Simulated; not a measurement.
# Ti4N4Br4, PBE +U: a self-consistent calculation at fixed positions

Program: an electronic-structure code (development build), plane waves with its own PAW datasets. The cell matches entry 1537489 of the Crystallography Open Database, at 1.012 times its volume per atom.

## Input

Lengths are in Å, energies in eV and positions fractional. Keys for the starting density, mixing and convergence are left out.

```yaml
crystal:
  lattice:
    - [3.9423093, 0.0, 0.0]
    - [0.0, 3.36205598, 0.0]
    - [0.0, 0.0, 16.72896413]
  atoms:
    - { symbol: Ti, position: [0.0, 0.5, 0.04] }
    - { symbol: Ti, position: [0.0, 0.5, 0.54] }
    - { symbol: Ti, position: [0.5, 0.0, 0.46] }
    - { symbol: Ti, position: [0.5, 0.0, 0.96] }
    - { symbol: "N", position: [0.0, 0.0, 0.475] }
    - { symbol: "N", position: [0.0, 0.0, 0.975] }
    - { symbol: "N", position: [0.5, 0.5, 0.025] }
    - { symbol: "N", position: [0.5, 0.5, 0.525] }
    - { symbol: Br, position: [0.0, 0.0, 0.165] }
    - { symbol: Br, position: [0.0, 0.0, 0.665] }
    - { symbol: Br, position: [0.5, 0.5, 0.335] }
    - { symbol: Br, position: [0.5, 0.5, 0.835] }
kpoints:
  mp_grid: { grid: [5, 5, 1], shift: [0.0, 0.5, 0.0] }
magnetization:
  spin_polarized: true
scf:
  occupations: { method: fermi_dirac }
hamiltonian:
  pseudopotentials: { kind: paw }
  xc: pbe
  hubbard:
    projectors: all-electron-ortho-atomic
    sites: [{ species: Ti, l: d, u_eff: 1.3 }]
basis:
  ecutwfc: 420
```

## Result

- Free energy: -22678.9614 eV per cell, -1889.9135 eV per atom (its zero depends on the PAW datasets)
- Energy extrapolated to zero smearing: -22678.9607 eV per cell
- Valence electrons: 96
- k-points at the start of the run: 9
- Spin: collinear, with every site's spin moment under 0.01 μB

Electrons near each atom are the smooth valence density's integral over a sphere (radii in Å: Ti 1.40, N 1.02, Br 1.40). The spheres may overlap, only waves up to 11 Å⁻¹ are summed, and the values aren't ionic charges.

| Atom | Electrons |
|---|---|
| Ti 1 | 11.57 |
| Ti 2 | 11.57 |
| Ti 3 | 11.57 |
| Ti 4 | 11.57 |
| N 5 | 5.03 |
| N 6 | 5.03 |
| N 7 | 5.03 |
| N 8 | 5.03 |
| Br 9 | 6.07 |
| Br 10 | 6.07 |
| Br 11 | 6.07 |
| Br 12 | 6.07 |

Long-wave Fourier components of the smooth valence density, as its integral over the cell times exp(-iG·r), in electrons:

| h k l | d, Å | Re | Im |
|---|---|---|---|
| 0 0 2 | 8.364 | 44.6 | 0.00 |
| 0 0 4 | 4.182 | 22.8 | 0.00 |
| 1 0 2 | 3.566 | 0.00 | -23.7 |
| 1 0 -2 | 3.566 | 0.00 | 23.7 |
| 0 1 2 | 3.119 | 0.00 | 7.76 |
| 0 1 -2 | 3.119 | 0.00 | -7.76 |
| 1 0 4 | 2.869 | 0.00 | -6.99 |
| 1 0 -4 | 2.869 | 0.00 | 6.99 |
| 0 0 6 | 2.788 | 19.6 | 0.00 |
| 0 1 4 | 2.620 | 0.00 | 36.0 |
| 0 1 -4 | 2.620 | 0.00 | -36.0 |
| 1 1 0 | 2.558 | -5.08 | 0.00 |
| 1 -1 0 | 2.558 | -5.08 | 0.00 |
| 1 1 2 | 2.446 | -13.5 | 0.00 |

This state isn't known to be the ground state.
